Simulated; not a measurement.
# Mn2Tb4, PBE: a self-consistent calculation at fixed positions

Program: an electronic-structure code (development build), plane waves with its own PAW datasets. The cell is a known structure type with other elements put in, at an estimated volume. It was generated, and needn't be a real material.

## Input

Lengths are in Å, energies in eV and positions fractional. Keys for the starting density, mixing and convergence are left out.

```yaml
crystal:
  lattice:
    - [6.05946993, 0.0, 0.0]
    - [0.0, 6.05946993, 0.0]
    - [0.0, 0.0, 4.28699069]
  atoms:
    - { symbol: Mn, position: [0.0, 0.0, 0.0], spin: 4.5 }
    - { symbol: Mn, position: [0.5, 0.5, 0.5], spin: 4.5 }
    - { symbol: Tb, position: [0.3081, 0.3081, 0.0], spin: 6.0 }
    - { symbol: Tb, position: [0.1919, 0.8081, 0.5], spin: 6.0 }
    - { symbol: Tb, position: [0.6919, 0.6919, 0.0], spin: 6.0 }
    - { symbol: Tb, position: [0.8081, 0.1919, 0.5], spin: 6.0 }
kpoints:
  mp_grid: { grid: [3, 3, 4], shift: [0.0, 0.0, 0.0] }
magnetization:
  spin_polarized: true
scf:
  occupations: { method: fermi_dirac }
hamiltonian:
  pseudopotentials: { kind: paw }
  xc: pbe
basis:
  ecutwfc: 420
```

## Result

- Free energy: -47570.3567 eV per cell, -7928.3928 eV per atom (its zero depends on the PAW datasets)
- Energy extrapolated to zero smearing: -47569.9660 eV per cell
- Valence electrons: 106
- k-points at the start of the run: 19 (the crystal's symmetry wasn't imposed)
- Spin: collinear
- Total spin moment of the cell: about 27.0 μB

Electrons near each atom are the smooth valence density's integral over a sphere (radii in Å: Mn 1.40, Tb 1.40). The spheres may overlap, only waves up to 11 Å⁻¹ are summed, and the values aren't ionic charges. The spin moments are the program's own, from other spheres that don't overlap.

| Atom | Electrons | Spin moment, μB |
|---|---|---|
| Mn 1 | 14.74 | 1.67 |
| Mn 2 | 14.74 | 1.67 |
| Tb 3 | 16.88 | 5.83 |
| Tb 4 | 16.88 | 5.83 |
| Tb 5 | 16.88 | 5.83 |
| Tb 6 | 16.88 | 5.83 |

Long-wave Fourier components of the smooth valence density, as its integral over the cell times exp(-iG·r), in electrons:

| h k l | d, Å | Re | Im |
|---|---|---|---|
| 1 1 0 | 4.285 | 32.4 | 0.00 |
| 1 -1 0 | 4.285 | 32.4 | 0.00 |
| 0 1 1 | 3.500 | 4.52 | 0.00 |
| 0 1 -1 | 3.500 | 4.52 | 0.00 |
| 1 0 1 | 3.500 | 4.52 | 0.00 |
| 1 0 -1 | 3.500 | 4.52 | 0.00 |
| 1 1 1 | 3.030 | -40.4 | 0.00 |
| 1 1 -1 | 3.030 | -40.4 | 0.00 |
| 1 -1 1 | 3.030 | 40.4 | 0.00 |
| 1 -1 -1 | 3.030 | 40.4 | 0.00 |
| 0 2 0 | 3.030 | -13.6 | 0.00 |
| 2 0 0 | 3.030 | -13.6 | 0.00 |
| 1 2 0 | 2.710 | 26.3 | 0.00 |
| 1 -2 0 | 2.710 | -26.3 | 0.00 |

This state isn't known to be the ground state. An open f shell has many self-consistent states, and a run often ends in a higher one.
